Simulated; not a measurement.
# Ru6C2, PBE with spin-orbit coupling: a self-consistent calculation at fixed positions

Program: an electronic-structure code (development build), plane waves with its own PAW datasets. The cell is a known structure type with other elements put in, at an estimated volume. It was generated, and needn't be a real material.

## Input

Lengths are in Å, energies in eV and positions fractional. Keys for the starting density, mixing and convergence are left out.

```yaml
crystal:
  lattice:
    - [2.54139, 4.401816, 0.0]
    - [-2.54139, 4.401816, 0.0]
    - [0.0, 0.0, 4.061963]
  atoms:
    - { symbol: Ru, position: [0.833, 0.833, 0.25] }
    - { symbol: Ru, position: [0.167, 0.666, 0.75] }
    - { symbol: Ru, position: [0.334, 0.833, 0.25] }
    - { symbol: Ru, position: [0.167, 0.167, 0.75] }
    - { symbol: Ru, position: [0.833, 0.334, 0.25] }
    - { symbol: Ru, position: [0.666, 0.167, 0.75] }
    - { symbol: C, position: [0.3333, 0.3334, 0.25] }
    - { symbol: C, position: [0.6666, 0.6667, 0.75] }
kpoints:
  mp_grid: { grid: [4, 4, 5], shift: [0.0, 0.0, 0.0] }
magnetization:
  noncollinear: true
  spin_orbit: true
scf:
  occupations: { method: fermi_dirac }
hamiltonian:
  pseudopotentials: { kind: paw_fr }
  xc: pbe
basis:
  ecutwfc: 420
```

## Result

- Free energy: -35772.5865 eV per cell, -4471.5733 eV per atom (its zero depends on the PAW datasets)
- Energy extrapolated to zero smearing: -35772.4474 eV per cell
- Valence electrons: 104
- k-points at the start of the run: 21
- Spin: spinor wavefunctions, with every site's spin moment under 0.01 μB

Electrons near each atom are the smooth valence density's integral over a sphere (radii in Å: Ru 1.40, C 1.06). The spheres may overlap, only waves up to 11 Å⁻¹ are summed, and the values aren't ionic charges.

| Atom | Electrons |
|---|---|
| Ru 1 | 15.72 |
| Ru 2 | 15.72 |
| Ru 3 | 15.72 |
| Ru 4 | 15.72 |
| Ru 5 | 15.72 |
| Ru 6 | 15.72 |
| C 7 | 3.44 |
| C 8 | 3.44 |

Long-wave Fourier components of the smooth valence density, as its integral over the cell times exp(-iG·r), in electrons:

| h k l | d, Å | Re | Im |
|---|---|---|---|
| 0 1 0 | 4.402 | 9.32 | 0.00 |
| 1 0 0 | 4.402 | 9.32 | 0.00 |
| 1 1 0 | 4.402 | 9.32 | 0.00 |
| 0 1 1 | 2.985 | 12.8 | 0.00 |
| 0 1 -1 | 2.985 | -12.8 | 0.00 |
| 1 0 1 | 2.985 | 12.8 | 0.00 |
| 1 0 -1 | 2.985 | -12.8 | 0.00 |
| 1 1 1 | 2.985 | -12.8 | 0.00 |
| 1 1 -1 | 2.985 | 12.8 | 0.00 |
| 1 -1 0 | 2.541 | -12.6 | 0.00 |
| 2 1 0 | 2.541 | -12.6 | 0.00 |
| 1 2 0 | 2.541 | -12.6 | 0.00 |
| 0 2 0 | 2.201 | -21.5 | 0.00 |
| 2 0 0 | 2.201 | -21.5 | 0.00 |

This state isn't known to be the ground state.
